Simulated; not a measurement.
# F6AuO2, r2SCAN: a self-consistent calculation at fixed positions

Program: an electronic-structure code (development build), plane waves with its own PAW datasets. The cell is a crystal's, with a point defect. It was generated, and needn't be a real material.

## Input

Lengths are in Å, energies in eV and positions fractional. Keys for the starting density, mixing and convergence are left out.

```yaml
crystal:
  lattice:
    - [4.991033, -0.204491, -0.059056]
    - [-1.250057, 5.007699, -0.163141]
    - [-0.077457, -1.216986, 5.05835]
  atoms:
    - { symbol: F, position: [0.08101, 0.76286, 0.680666] }
    - { symbol: F, position: [0.909626, 0.231283, 0.320454] }
    - { symbol: F, position: [0.315992, 0.950973, 0.204537] }
    - { symbol: F, position: [0.693263, 0.046575, 0.799699] }
    - { symbol: Au, position: [0.002578, 0.004912, 0.004617] }
    - { symbol: F, position: [0.536132, 0.420323, 0.554317] }
    - { symbol: O, position: [0.461313, 0.568198, 0.440449] }
    - { symbol: O, position: [0.227932, 0.320588, 0.913488] }
    - { symbol: F, position: [0.769407, 0.676971, 0.086868] }
kpoints:
  mp_grid: { grid: [4, 4, 4], shift: [0.5, 0.5, 0.0] }
magnetization:
  spin_polarized: false
scf:
  occupations: { method: fermi_dirac }
  lower_state_search: "off"
hamiltonian:
  pseudopotentials: { kind: paw }
  xc: r2scan
basis:
  ecutwfc: 500
```

## Result

- Free energy: -19137.7583 eV per cell, -2126.4176 eV per atom (its zero depends on the PAW datasets)
- Energy extrapolated to zero smearing: -19137.6015 eV per cell
- Valence electrons: 73
- k-points at the start of the run: 32
- Spin: not polarised

Electrons near each atom are the smooth valence density's integral over a sphere (radii in Å: F 0.96, Au 1.40, O 0.95). The spheres may overlap, only waves up to 11 Å⁻¹ are summed, and the values aren't ionic charges.

| Atom | Electrons |
|---|---|
| F 1 | 6.64 |
| F 2 | 6.66 |
| F 3 | 6.62 |
| F 4 | 6.63 |
| Au 5 | 18.55 |
| F 6 | 6.98 |
| O 7 | 5.83 |
| O 8 | 5.35 |
| F 9 | 6.65 |

Long-wave Fourier components of the smooth valence density, as the integral over the cell of the density times exp(-iG·r), in electrons:

| h k l | d, Å | Re | Im |
|---|---|---|---|
| 0 0 1 | 5.010 | 13.0 | -0.90 |
| 1 0 0 | 4.772 | 11.7 | 1.46 |
| 0 1 0 | 4.772 | 13.3 | -0.17 |
| 0 1 -1 | 4.042 | 22.1 | 1.57 |
| 1 -1 0 | 4.019 | 18.1 | -1.06 |
| 1 0 -1 | 3.632 | 18.1 | 0.71 |
| 1 -1 1 | 3.388 | 12.8 | 0.34 |
| 1 0 1 | 3.302 | 16.4 | 0.51 |
| 0 1 1 | 3.067 | 17.5 | 0.82 |
| 1 1 0 | 2.965 | 16.4 | -0.12 |
| 1 -1 -1 | 2.932 | 11.1 | 0.95 |
| 1 1 -1 | 2.850 | 12.0 | -1.83 |
| 0 1 -2 | 2.514 | -19.3 | -1.28 |
| 0 0 2 | 2.505 | 5.50 | -1.73 |

This state isn't known to be the ground state.
